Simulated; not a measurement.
# W2F6, PBEsol with spin-orbit coupling: a self-consistent calculation at fixed positions

Program: an electronic-structure code (development build), plane waves with its own PAW datasets. The cell is a known structure type with other elements put in, at an estimated volume. It was generated, and needn't be a real material.

## Input

Lengths are in Å, energies in eV and positions fractional. Keys for the starting density, mixing and convergence are left out.

```yaml
crystal:
  lattice:
    - [4.98174574, 0.0, 0.0]
    - [-2.49087287, 4.31432132, 0.0]
    - [-2.49087287, 1.43810711, 4.59279293]
  atoms:
    - { symbol: W, position: [0.0, 0.0, 0.0], spin: 1, spin_axis: [0.94157, 0.01465, -0.3365] }
    - { symbol: W, position: [0.5, 0.5, 0.5], spin: 1, spin_axis: [0.94157, 0.01465, -0.3365] }
    - { symbol: F, position: [0.8919, 0.75, 0.75] }
    - { symbol: F, position: [0.25, 0.3919, 0.75] }
    - { symbol: F, position: [0.6081, 0.1081, 0.75] }
    - { symbol: F, position: [0.1081, 0.25, 0.25] }
    - { symbol: F, position: [0.75, 0.6081, 0.25] }
    - { symbol: F, position: [0.3919, 0.8919, 0.25] }
kpoints:
  mp_grid: { grid: [5, 5, 4], shift: [0.5, 0.5, 0.0] }
magnetization:
  noncollinear: true
  spin_orbit: true
scf:
  occupations: { method: fermi_dirac, width: 0.0286 }
hamiltonian:
  pseudopotentials: { kind: paw_fr }
  xc: pbesol
basis:
  ecutwfc: 420
```

## Result

- Free energy: -25361.1465 eV per cell, -3170.1433 eV per atom (its zero depends on the PAW datasets)
- Energy extrapolated to zero smearing: -25361.1465 eV per cell
- Valence electrons: 70
- k-points at the start of the run: 51
- Spin: spinor wavefunctions
- Total spin moment of the cell: about (0.2, 0.4, 0.0) μB

Electrons near each atom are the smooth valence density's integral over a sphere (radii in Å: W 1.40, F 0.96). The spheres may overlap, only waves up to 11 Å⁻¹ are summed, and the values aren't ionic charges. The spin moments are the program's own, under a smooth weight round each atom that overlaps its neighbours', so an atom can show some of a neighbour's spin and they needn't add up to the total.

| Atom | Electrons | Spin moment (x, y, z), μB |
|---|---|---|
| W 1 | 13.17 | -1.29, 0.91, 0.00 |
| W 2 | 13.17 | 1.42, -0.68, 0.00 |
| F 3 | 6.81 | 0.01, 0.03, 0.00 |
| F 4 | 6.81 | 0.01, 0.03, 0.00 |
| F 5 | 6.81 | 0.02, 0.03, 0.00 |
| F 6 | 6.81 | 0.01, 0.03, 0.00 |
| F 7 | 6.81 | 0.01, 0.03, 0.00 |
| F 8 | 6.81 | 0.02, 0.03, 0.00 |

Long-wave Fourier components of the smooth valence density, as its integral over the cell times exp(-iG·r), in electrons:

| h k l | d, Å | Re | Im |
|---|---|---|---|
| 0 1 1 | 3.656 | 20.6 | 0.00 |
| 1 0 -1 | 3.656 | 20.6 | 0.00 |
| 1 -1 0 | 3.656 | 20.6 | 0.00 |
| 0 1 -1 | 2.692 | 10.4 | 0.00 |
| 1 0 1 | 2.692 | 10.4 | 0.00 |
| 1 -1 -2 | 2.692 | 10.4 | 0.00 |
| 1 1 0 | 2.491 | -2.43 | 0.00 |
| 1 -2 -1 | 2.491 | -2.44 | 0.00 |
| 2 -1 -1 | 2.491 | -2.44 | 0.00 |
| 0 0 2 | 2.296 | -16.8 | 0.00 |
| 1 1 1 | 2.190 | -22.0 | 0.00 |
| 1 -2 -2 | 2.190 | 22.0 | 0.00 |
| 1 1 -1 | 2.190 | 22.0 | 0.00 |
| 1 -2 0 | 2.190 | -22.0 | 0.00 |

This state isn't known to be the ground state.
